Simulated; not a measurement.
# C2S2O6, a composed functional: a self-consistent calculation at fixed positions

Program: an electronic-structure code (development build), plane waves with its own PAW datasets. The cell is a known structure type with other elements put in, then strained and with its atoms displaced. It was generated, and needn't be a real material.

## Input

Lengths are in Å, energies in eV and positions fractional. Keys for the starting density, mixing and convergence are left out.

```yaml
crystal:
  lattice:
    - [5.801814, 0.112133, -0.15555]
    - [0.09344, 4.851779, -0.125931]
    - [-1.278306, -0.120534, 3.641014]
  atoms:
    - { symbol: C, position: [0.695587, 0.248787, 0.351681] }
    - { symbol: C, position: [0.296007, 0.747201, 0.640609] }
    - { symbol: S, position: [0.151701, 0.251608, 0.056616] }
    - { symbol: S, position: [0.847527, 0.748372, 0.935613] }
    - { symbol: O, position: [0.105324, 0.253374, 0.678504] }
    - { symbol: O, position: [0.889587, 0.757002, 0.317917] }
    - { symbol: O, position: [0.336433, 0.490043, 0.185633] }
    - { symbol: O, position: [0.673772, 0.986269, 0.834942] }
    - { symbol: O, position: [0.676385, 0.519583, 0.824605] }
    - { symbol: O, position: [0.321481, 0.014976, 0.16988] }
kpoints:
  mp_grid: { grid: [4, 4, 5], shift: [0.5, 0.5, 0.0] }
magnetization:
  spin_polarized: false
scf:
  occupations: { method: fermi_dirac }
  lower_state_search: "off"
hamiltonian:
  pseudopotentials: { kind: paw }
  xc: { exchange: rpw86, correlation: vwn5 }
basis:
  ecutwfc: 420
```

## Result

- Free energy: -5846.6260 eV per cell, -584.6626 eV per atom (its zero depends on the PAW datasets)
- Energy extrapolated to zero smearing: -5846.6166 eV per cell
- Valence electrons: 56
- k-points at the start of the run: 40
- Spin: not polarised

Electrons near each atom are the smooth valence density's integral over a sphere (radii in Å: C 1.06, S 1.32, O 0.95). The spheres may overlap, only waves up to 11 Å⁻¹ are summed, and the values aren't ionic charges.

| Atom | Electrons |
|---|---|
| C 1 | 2.78 |
| C 2 | 2.79 |
| S 3 | 9.16 |
| S 4 | 9.39 |
| O 5 | 6.08 |
| O 6 | 6.04 |
| O 7 | 5.79 |
| O 8 | 5.89 |
| O 9 | 5.93 |
| O 10 | 5.91 |

Long-wave Fourier components of the smooth valence density, as its integral over the cell times exp(-iG·r), in electrons:

| h k l | d, Å | Re | Im |
|---|---|---|---|
| 1 0 0 | 5.422 | 1.54 | 0.25 |
| 0 1 0 | 4.844 | 0.03 | 0.28 |
| 1 0 -1 | 3.659 | 4.91 | -0.03 |
| 1 1 0 | 3.646 | -7.76 | -0.10 |
| 0 0 1 | 3.602 | 7.52 | -0.16 |
| 1 -1 0 | 3.580 | 8.35 | 0.11 |
| 1 1 -1 | 3.015 | -11.4 | 0.42 |
| 0 1 -1 | 2.964 | -1.13 | 0.37 |
| 1 -1 -1 | 2.833 | 9.84 | 0.13 |
| 0 1 1 | 2.822 | 2.32 | -0.12 |
| 2 0 0 | 2.711 | -11.4 | 0.10 |
| 2 0 -1 | 2.669 | -20.7 | -0.05 |
| 1 0 1 | 2.604 | -10.0 | 0.80 |
| 0 2 0 | 2.422 | 1.11 | -0.09 |

This state isn't known to be the ground state.
